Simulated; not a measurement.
# SrAs4Br6, r2SCAN: a self-consistent calculation at fixed positions

Program: an electronic-structure code (development build), plane waves with its own PAW datasets. The cell is a known structure type with other elements put in, then strained and with its atoms displaced. It was generated, and needn't be a real material.

## Input

Lengths are in Å, energies in eV and positions fractional. Keys for the starting density, mixing and convergence are left out.

```yaml
crystal:
  lattice:
    - [8.380505, -0.07673, -0.03852]
    - [-4.256702, 7.538097, -0.018218]
    - [-0.020413, -0.022934, 4.502524]
  atoms:
    - { symbol: Sr, position: [0.005948, 0.998938, 0.030477] }
    - { symbol: As, position: [0.793394, 0.174086, 0.491482] }
    - { symbol: As, position: [0.378885, 0.199702, 0.484902] }
    - { symbol: As, position: [0.796011, 0.628413, 0.475876] }
    - { symbol: Br, position: [0.53724, 0.465067, 0.029659] }
    - { symbol: Br, position: [0.932331, 0.449937, 0.979091] }
    - { symbol: Br, position: [0.528499, 0.071164, 0.989631] }
    - { symbol: As, position: [0.337901, 0.662516, 0.00025] }
    - { symbol: Br, position: [0.194014, 0.783433, 0.501433] }
    - { symbol: Br, position: [0.576384, 0.786983, 0.545808] }
    - { symbol: Br, position: [0.210509, 0.38094, 0.514745] }
kpoints:
  mp_grid: { grid: [3, 3, 4], shift: [0.5, 0.0, 0.0] }
magnetization:
  spin_polarized: false
scf:
  occupations: { method: fermi_dirac }
  lower_state_search: "off"
hamiltonian:
  pseudopotentials: { kind: paw }
  xc: r2scan
basis:
  ecutwfc: 500
```

## Result

- Free energy: -39768.6659 eV per cell, -3615.3333 eV per atom (its zero depends on the PAW datasets)
- Energy extrapolated to zero smearing: -39768.5122 eV per cell
- Valence electrons: 112
- k-points at the start of the run: 19
- Spin: not polarised

Electrons near each atom are the smooth valence density's integral over a sphere (radii in Å: Sr 1.40, As 1.40, Br 1.40). The spheres may overlap, only waves up to 11 Å⁻¹ are summed, and the values aren't ionic charges.

| Atom | Electrons |
|---|---|
| Sr 1 | 7.91 |
| As 2 | 13.58 |
| As 3 | 13.69 |
| As 4 | 13.63 |
| Br 5 | 6.03 |
| Br 6 | 6.00 |
| Br 7 | 6.01 |
| As 8 | 13.50 |
| Br 9 | 6.04 |
| Br 10 | 6.06 |
| Br 11 | 6.08 |

Long-wave Fourier components of the smooth valence density, as its integral over the cell times exp(-iG·r), in electrons:

| h k l | d, Å | Re | Im |
|---|---|---|---|
| 0 1 0 | 7.498 | -5.79 | -1.83 |
| 1 -1 0 | 7.372 | -2.42 | -0.26 |
| 1 0 0 | 7.259 | -9.30 | 1.28 |
| 0 0 1 | 4.502 | -17.8 | -3.14 |
| 1 -2 0 | 4.328 | 1.77 | -0.19 |
| 1 1 0 | 4.259 | 3.99 | 1.62 |
| 2 -1 0 | 4.190 | 3.37 | -1.47 |
| 0 1 -1 | 3.877 | -3.13 | 13.8 |
| 1 0 -1 | 3.849 | -2.74 | -13.6 |
| 1 -1 -1 | 3.848 | -1.75 | 16.9 |
| 0 1 1 | 3.843 | -5.19 | 13.5 |
| 1 -1 1 | 3.837 | -9.19 | 10.8 |
| 1 0 1 | 3.804 | -0.38 | -15.6 |
| 0 2 0 | 3.749 | -13.2 | -28.9 |

This state isn't known to be the ground state.
